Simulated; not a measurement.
# InNHo3, a composed functional: a self-consistent calculation at fixed positions

Program: an electronic-structure code (development build), plane waves with its own PAW datasets. The cell matches entry 1533899 of the Crystallography Open Database, at 0.966 times its volume per atom.

## Input

Lengths are in Å, energies in eV and positions fractional. Keys for the starting density, mixing and convergence are left out.

```yaml
crystal:
  lattice:
    - [4.70676648, 0.0, 0.0]
    - [0.0, 4.70676648, 0.0]
    - [0.0, 0.0, 4.70676648]
  atoms:
    - { symbol: In, position: [0.0, 0.0, 0.0] }
    - { symbol: "N", position: [0.5, 0.5, 0.5] }
    - { symbol: Ho, position: [0.5, 0.5, 0.0] }
    - { symbol: Ho, position: [0.0, 0.5, 0.5] }
    - { symbol: Ho, position: [0.5, 0.0, 0.5] }
kpoints:
  mp_grid: { grid: [4, 4, 4], shift: [0.0, 0.0, 0.0] }
magnetization:
  spin_polarized: false
scf:
  occupations: { method: fermi_dirac }
  lower_state_search: standard
hamiltonian:
  pseudopotentials: { kind: paw }
  xc: { exchange: r2scan, correlation: pbe }
basis:
  ecutwfc: 500
```

## Result

- Free energy: -39979.9161 eV per cell, -7995.9832 eV per atom (its zero depends on the PAW datasets)
- Energy extrapolated to zero smearing: -39979.4048 eV per cell
- Valence electrons: 81
- k-points at the start of the run: 36 (the crystal's symmetry wasn't imposed)
- Spin: not polarised

Electrons near each atom are the smooth valence density's integral over a sphere (radii in Å: In 1.40, N 1.02, Ho 1.40). The spheres may overlap, only waves up to 11 Å⁻¹ are summed, and the values aren't ionic charges.

| Atom | Electrons |
|---|---|
| In 1 | 11.62 |
| N 2 | 4.99 |
| Ho 3 | 19.01 |
| Ho 4 | 19.01 |
| Ho 5 | 19.01 |

Long-wave Fourier components of the smooth valence density, as its integral over the cell times exp(-iG·r), in electrons:

| h k l | d, Å | Re | Im |
|---|---|---|---|
| 0 0 1 | 4.707 | -11.2 | 0.00 |
| 0 1 0 | 4.707 | -11.2 | 0.00 |
| 1 0 0 | 4.707 | -11.2 | 0.00 |
| 0 1 1 | 3.328 | -2.32 | 0.00 |
| 0 1 -1 | 3.328 | -2.32 | 0.00 |
| 1 0 1 | 3.328 | -2.32 | 0.00 |
| 1 0 -1 | 3.328 | -2.32 | 0.00 |
| 1 1 0 | 3.328 | -2.32 | 0.00 |
| 1 -1 0 | 3.328 | -2.32 | 0.00 |
| 1 1 1 | 2.717 | 41.4 | 0.00 |
| 1 1 -1 | 2.717 | 41.4 | 0.00 |
| 1 -1 1 | 2.717 | 41.4 | 0.00 |
| 1 -1 -1 | 2.717 | 41.4 | 0.00 |
| 0 0 2 | 2.353 | 42.1 | 0.00 |

This state isn't known to be the ground state.
